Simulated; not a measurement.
# Ag2Cd2, PBE: a self-consistent calculation at fixed positions

Program: an electronic-structure code (development build), plane waves with its own PAW datasets. The cell is strained, with displaced atoms. It was generated, and needn't be a real material.

## Input

Lengths are in Å, energies in eV and positions fractional. Keys for the starting density, mixing and convergence are left out.

```yaml
crystal:
  lattice:
    - [3.271823, -0.00581, -3.279456]
    - [-0.002148, 3.30685, 0.003662]
    - [3.299513, 0.001514, 3.307145]
  atoms:
    - { symbol: Ag, position: [0.990236, 0.989431, 0.985679] }
    - { symbol: Ag, position: [0.434828, 0.054812, 0.458111] }
    - { symbol: Cd, position: [0.958276, 0.468898, 0.493086] }
    - { symbol: Cd, position: [0.486133, 0.479542, 0.981274] }
kpoints:
  mp_grid: { grid: [4, 5, 4], shift: [0.0, 0.0, 0.0] }
magnetization:
  spin_polarized: false
scf:
  occupations: { method: gaussian, width: 0.1646 }
  lower_state_search: "off"
hamiltonian:
  pseudopotentials: { kind: paw }
  xc: pbe
basis:
  ecutwfc: 420
```

## Result

- Free energy: -31689.8098 eV per cell, -7922.4525 eV per atom (its zero depends on the PAW datasets)
- Energy extrapolated to zero smearing: -31689.7916 eV per cell
- Valence electrons: 78
- k-points at the start of the run: 42
- Spin: not polarised

Electrons near each atom are the smooth valence density's integral over a sphere (radii in Å: Ag 1.40, Cd 1.40). The spheres may overlap, only waves up to 11 Å⁻¹ are summed, and the values aren't ionic charges.

| Atom | Electrons |
|---|---|
| Ag 1 | 18.14 |
| Ag 2 | 18.18 |
| Cd 3 | 18.87 |
| Cd 4 | 18.86 |

Long-wave Fourier components of the smooth valence density, as its integral over the cell times exp(-iG·r), in electrons:

| h k l | d, Å | Re | Im |
|---|---|---|---|
| 0 0 1 | 4.672 | 0.38 | -1.47 |
| 1 0 0 | 4.632 | 0.77 | -2.46 |
| 0 1 0 | 3.307 | -2.07 | -8.30 |
| 1 0 -1 | 3.293 | -1.44 | -1.09 |
| 1 0 1 | 3.286 | -3.77 | 3.23 |
| 0 1 1 | 2.700 | -0.08 | 2.67 |
| 0 1 -1 | 2.698 | 1.94 | 8.10 |
| 1 -1 0 | 2.695 | 3.17 | -9.33 |
| 1 1 0 | 2.688 | 0.92 | -2.09 |
| 1 -1 -1 | 2.336 | 40.6 | 2.31 |
| 0 0 2 | 2.336 | 40.1 | 10.4 |
| 1 -1 1 | 2.332 | 37.0 | 11.4 |
| 1 1 -1 | 2.331 | 40.7 | 3.86 |
| 1 1 1 | 2.329 | 39.2 | 14.2 |

This state isn't known to be the ground state.
